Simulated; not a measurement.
# LaFeO3, RPBE +U with spin-orbit coupling: a self-consistent calculation at fixed positions

Program: an electronic-structure code (development build), plane waves with its own PAW datasets. The cell is a known structure type with other elements put in, then strained and with its atoms displaced. It was generated, and needn't be a real material.

## Input

Lengths are in Å, energies in eV and positions fractional. Keys for the starting density, mixing and convergence are left out.

```yaml
crystal:
  lattice:
    - [3.727213, 0.005729, -0.006635]
    - [0.005729, 3.746508, -0.00327]
    - [-0.006635, -0.00327, 3.733056]
  atoms:
    - { symbol: La, position: [0.044757, 0.059292, 0.993686] }
    - { symbol: Fe, position: [0.538806, 0.513724, 0.507385], spin: 4, spin_axis: [1.0, 0.00154, -0.00178] }
    - { symbol: O, position: [0.489863, 0.51332, 0.99512] }
    - { symbol: O, position: [0.02922, 0.527548, 0.46185] }
    - { symbol: O, position: [0.547715, 0.997313, 0.469255] }
kpoints:
  mp_grid: { grid: [5, 5, 5], shift: [0.5, 0.0, 0.0] }
magnetization:
  noncollinear: true
  spin_orbit: true
scf:
  occupations: { method: gaussian, width: 0.1051 }
hamiltonian:
  pseudopotentials: { kind: paw_fr }
  xc: rpbe
  hubbard:
    projectors: all-electron-ortho-atomic
    sites: [{ species: Fe, l: d, u_eff: 4.19 }]
basis:
  ecutwfc: 420
```

## Result

- Free energy: -12458.7088 eV per cell, -2491.7418 eV per atom (its zero depends on the PAW datasets)
- Energy extrapolated to zero smearing: -12458.7086 eV per cell
- Valence electrons: 45
- k-points at the start of the run: 125
- Spin: spinor wavefunctions
- Total spin moment of the cell: about (1.9, 0.1, -2.3) μB

Electrons near each atom are the smooth valence density's integral over a sphere (radii in Å: La 1.40, Fe 1.40, O 0.95). The spheres may overlap, only waves up to 11 Å⁻¹ are summed, and the values aren't ionic charges. The spin moments are the program's own, under a smooth weight round each atom that overlaps its neighbours', so an atom can show some of a neighbour's spin and they needn't add up to the total.

| Atom | Electrons | Spin moment (x, y, z), μB |
|---|---|---|
| La 1 | 8.29 | 0.01, 0.00, -0.01 |
| Fe 2 | 17.42 | 1.79, 0.12, -2.09 |
| O 3 | 5.83 | 0.28, 0.02, -0.33 |
| O 4 | 5.82 | 0.21, 0.01, -0.25 |
| O 5 | 5.81 | 0.18, 0.01, -0.21 |

Eigenvalues of the Hubbard occupation matrices (spin and orbital together):

- Fe 2 3d: 0.10 0.10 0.22 0.23 0.71 0.85 0.98 0.99 0.99 0.99

Long-wave Fourier components of the smooth valence density, as the integral over the cell of the density times exp(-iG·r), in electrons:

| h k l | d, Å | Re | Im |
|---|---|---|---|
| 0 1 0 | 3.747 | -12.3 | 0.41 |
| 0 0 1 | 3.733 | -11.8 | -1.21 |
| 1 0 0 | 3.727 | -11.7 | 1.73 |
| 0 1 -1 | 2.647 | 8.97 | -2.14 |
| 1 1 0 | 2.646 | 8.72 | -2.81 |
| 1 0 -1 | 2.642 | 9.08 | -3.46 |
| 0 1 1 | 2.642 | 9.34 | -2.81 |
| 1 -1 0 | 2.638 | 9.50 | 0.59 |
| 1 0 1 | 2.633 | 8.87 | -4.82 |
| 1 1 -1 | 2.163 | 1.96 | -2.31 |
| 1 -1 -1 | 2.156 | 2.46 | -1.00 |
| 1 1 1 | 2.155 | 3.28 | 1.60 |
| 1 -1 1 | 2.153 | 3.04 | 3.03 |
| 0 2 0 | 1.873 | 16.5 | -3.32 |

This state isn't known to be the ground state.
